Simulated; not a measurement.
# Ga, B3LYP: a self-consistent calculation at fixed positions

Program: an electronic-structure code (development build), plane waves with its own PAW datasets. The system is an isolated atom, molecule or cluster in a periodic box.

## Input

Lengths are in Å, energies in eV and positions fractional. Keys for the starting density, mixing and convergence are left out.

```yaml
crystal:
  lattice:
    - [10.939413, 0.0, 0.0]
    - [0.0, 10.741733, 0.0]
    - [0.0, 0.0, 11.514012]
  atoms:
    - { symbol: Ga, position: [0.5, 0.5, 0.5], spin: 0.7 }
  symmetry: { detect: false, time_reversal: true }
kpoints:
  mp_grid: { grid: [1, 1, 1], shift: [0, 0, 0] }
magnetization:
  spin_polarized: true
scf:
  occupations: { method: gaussian, width: 0.0957 }
hamiltonian:
  pseudopotentials: { kind: paw }
  xc: b3lyp
basis:
  ecutwfc: 420
```

## Result

- Free energy: -3789.4920 eV per cell, -3789.4920 eV per atom (its zero depends on the PAW datasets)
- Valence electrons: 13
- Spin: collinear
- Total spin moment of the cell: about 1.0 μB

Electrons near each atom are the smooth valence density's integral over a sphere (radii in Å: Ga 1.40). The spheres may overlap, only waves up to 11 Å⁻¹ are summed, and the values aren't ionic charges. The spin moments are the program's own, from other spheres that don't overlap.

| Atom | Electrons | Spin moment, μB |
|---|---|---|
| Ga 1 | 11.49 | 1.00 |

Long-wave Fourier components of the smooth valence density, as its integral over the cell times exp(-iG·r), in electrons:

| h k l | d, Å | Re | Im |
|---|---|---|---|
| 0 0 1 | 11.514 | -12.5 | 0.00 |
| 1 0 0 | 10.939 | -12.5 | 0.00 |
| 0 1 0 | 10.742 | -12.5 | 0.00 |
| 1 0 1 | 7.931 | 12.2 | 0.00 |
| 1 0 -1 | 7.931 | 11.9 | 0.00 |
| 0 1 1 | 7.854 | 12.2 | 0.00 |
| 0 1 -1 | 7.854 | 12.0 | 0.00 |
| 1 1 0 | 7.665 | 12.0 | 0.00 |
| 1 -1 0 | 7.665 | 12.2 | 0.00 |
| 1 1 1 | 6.380 | -11.8 | 0.00 |
| 1 1 -1 | 6.380 | -11.4 | 0.00 |
| 1 -1 1 | 6.380 | -11.8 | 0.00 |
| 1 -1 -1 | 6.380 | -11.7 | 0.00 |
| 0 0 2 | 5.757 | 11.4 | 0.00 |

This state isn't known to be the ground state.
